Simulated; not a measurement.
# BaF6Cr, r2SCAN +U: a self-consistent calculation at fixed positions

Program: an electronic-structure code (development build), plane waves with its own PAW datasets. The cell is strained, with displaced atoms. It was generated, and needn't be a real material.

## Input

Lengths are in Å, energies in eV and positions fractional. Keys for the starting density, mixing and convergence are left out.

```yaml
crystal:
  lattice:
    - [3.81386, 2.0589, 2.287945]
    - [-3.730953, 1.90141, 2.300297]
    - [-0.094937, -4.125272, 2.440805]
  atoms:
    - { symbol: Ba, position: [0.508771, 0.49801, 0.491319] }
    - { symbol: F, position: [0.251702, 0.883339, 0.250687] }
    - { symbol: F, position: [0.258465, 0.248632, 0.894881] }
    - { symbol: F, position: [0.897921, 0.262332, 0.241283] }
    - { symbol: F, position: [0.731086, 0.115471, 0.747437] }
    - { symbol: F, position: [0.09862, 0.747591, 0.729652] }
    - { symbol: F, position: [0.72146, 0.766326, 0.099507] }
    - { symbol: Cr, position: [0.980613, 0.008568, 0.979863] }
kpoints:
  mp_grid: { grid: [4, 4, 4], shift: [0.5, 0.0, 0.5] }
magnetization:
  spin_polarized: true
scf:
  occupations: { method: methfessel_paxton, width: 0.0739 }
hamiltonian:
  pseudopotentials: { kind: paw }
  xc: r2scan
  hubbard:
    projectors: all-electron-ortho-atomic
    sites: [{ species: Cr, l: d, u_eff: 3.22 }]
basis:
  ecutwfc: 500
```

## Result

- Free energy: -14211.9931 eV per cell, -1776.4991 eV per atom (its zero depends on the PAW datasets)
- Energy extrapolated to zero smearing: -14211.9931 eV per cell
- Valence electrons: 66
- k-points at the start of the run: 32
- Spin: collinear
- Total spin moment of the cell: about 2.0 μB

Electrons near each atom are the smooth valence density's integral over a sphere (radii in Å: Ba 1.40, F 0.96, Cr 1.40). The spheres may overlap, only waves up to 11 Å⁻¹ are summed, and the values aren't ionic charges. The spin moments are the program's own, from other spheres that don't overlap.

| Atom | Electrons | Spin moment, μB |
|---|---|---|
| Ba 1 | 7.30 | 0.00 |
| F 2 | 6.73 | -0.02 |
| F 3 | 6.82 | -0.01 |
| F 4 | 6.77 | 0.02 |
| F 5 | 6.80 | 0.00 |
| F 6 | 6.75 | 0.02 |
| F 7 | 6.81 | -0.01 |
| Cr 8 | 15.88 | 1.55 |

Eigenvalues of the Hubbard occupation matrices (spin up; spin down):

- Cr 8 3d: 0.27 0.31 0.36 0.96 0.97; 0.13 0.14 0.19 0.28 0.30

Long-wave Fourier components of the smooth valence density, as its integral over the cell times exp(-iG·r), in electrons:

| h k l | d, Å | Re | Im |
|---|---|---|---|
| 1 0 0 | 4.723 | 13.2 | 1.59 |
| 0 0 1 | 4.716 | 14.7 | 1.15 |
| 0 1 0 | 4.634 | 14.8 | -0.58 |
| 1 -1 0 | 3.770 | 10.4 | 1.96 |
| 1 0 -1 | 3.644 | 11.0 | 0.24 |
| 0 1 -1 | 3.515 | 11.4 | -2.92 |
| 0 1 1 | 3.129 | 16.3 | 0.07 |
| 1 0 1 | 3.097 | 13.3 | 2.71 |
| 1 -1 -1 | 2.995 | 12.5 | 2.30 |
| 1 1 0 | 2.982 | 14.3 | 0.54 |
| 1 -1 1 | 2.896 | 15.9 | 4.71 |
| 1 1 -1 | 2.749 | 14.3 | -0.73 |
| 2 0 0 | 2.361 | -6.07 | -0.44 |
| 0 0 2 | 2.358 | -6.65 | 0.40 |

This state isn't known to be the ground state.
